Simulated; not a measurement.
# Rb4P6, BLYP: a self-consistent calculation at fixed positions

Program: an electronic-structure code (development build), plane waves with its own PAW datasets. The cell matches entry 1539581 of the Crystallography Open Database, at 1.050 times its volume per atom.

## Input

Lengths are in Å, energies in eV and positions fractional. Keys for the starting density, mixing and convergence are left out.

```yaml
crystal:
  lattice:
    - [-4.898917, 0.0, 4.578285]
    - [4.898917, 0.0, 4.578285]
    - [0.0, 7.433488, 4.578285]
  atoms:
    - { symbol: Rb, position: [0.718, 0.282, 0.0] }
    - { symbol: Rb, position: [0.282, 0.718, 0.0] }
    - { symbol: Rb, position: [0.75, 0.25, 0.5] }
    - { symbol: Rb, position: [0.25, 0.75, 0.5] }
    - { symbol: P, position: [0.1333, 0.1333, 0.147] }
    - { symbol: P, position: [0.2803, 0.2803, 0.853] }
    - { symbol: P, position: [0.8667, 0.8667, 0.853] }
    - { symbol: P, position: [0.7197, 0.7197, 0.147] }
    - { symbol: P, position: [0.8519, 0.8519, 0.2962] }
    - { symbol: P, position: [0.1481, 0.1481, 0.7038] }
kpoints:
  mp_grid: { grid: [3, 3, 3], shift: [0.0, 0.0, 0.0] }
magnetization:
  spin_polarized: false
scf:
  occupations: { method: fermi_dirac }
  lower_state_search: "off"
hamiltonian:
  pseudopotentials: { kind: paw }
  xc: blyp
basis:
  ecutwfc: 420
```

## Result

- Free energy: -17682.1436 eV per cell, -1768.2144 eV per atom (its zero depends on the PAW datasets)
- Energy extrapolated to zero smearing: -17682.1418 eV per cell
- Valence electrons: 66
- k-points at the start of the run: 8
- Spin: not polarised

Electrons near each atom are the smooth valence density's integral over a sphere (radii in Å: Rb 1.40, P 1.39). The spheres may overlap, only waves up to 11 Å⁻¹ are summed, and the values aren't ionic charges.

| Atom | Electrons |
|---|---|
| Rb 1 | 7.47 |
| Rb 2 | 7.47 |
| Rb 3 | 7.45 |
| Rb 4 | 7.45 |
| P 5 | 4.66 |
| P 6 | 4.66 |
| P 7 | 4.66 |
| P 8 | 4.66 |
| P 9 | 4.64 |
| P 10 | 4.64 |

Long-wave Fourier components of the smooth valence density, as its integral over the cell times exp(-iG·r), in electrons:

| h k l | d, Å | Re | Im |
|---|---|---|---|
| 0 0 1 | 7.434 | 7.96 | 0.00 |
| 0 1 0 | 6.101 | 5.72 | 0.00 |
| 0 1 1 | 6.101 | 5.72 | 0.00 |
| 1 0 0 | 6.101 | 5.72 | 0.00 |
| 1 0 1 | 6.101 | 5.72 | 0.00 |
| 1 -1 0 | 4.899 | -3.86 | 0.00 |
| 1 1 1 | 4.578 | -4.92 | 0.00 |
| 1 -1 1 | 4.090 | 6.07 | 0.00 |
| 1 -1 -1 | 4.090 | 6.07 | 0.00 |
| 0 1 2 | 3.982 | -7.09 | 0.00 |
| 0 1 -1 | 3.982 | -7.09 | 0.00 |
| 1 0 2 | 3.982 | -7.09 | 0.00 |
| 1 0 -1 | 3.982 | -7.09 | 0.00 |
| 1 1 0 | 3.898 | 14.2 | 0.00 |

This state isn't known to be the ground state.
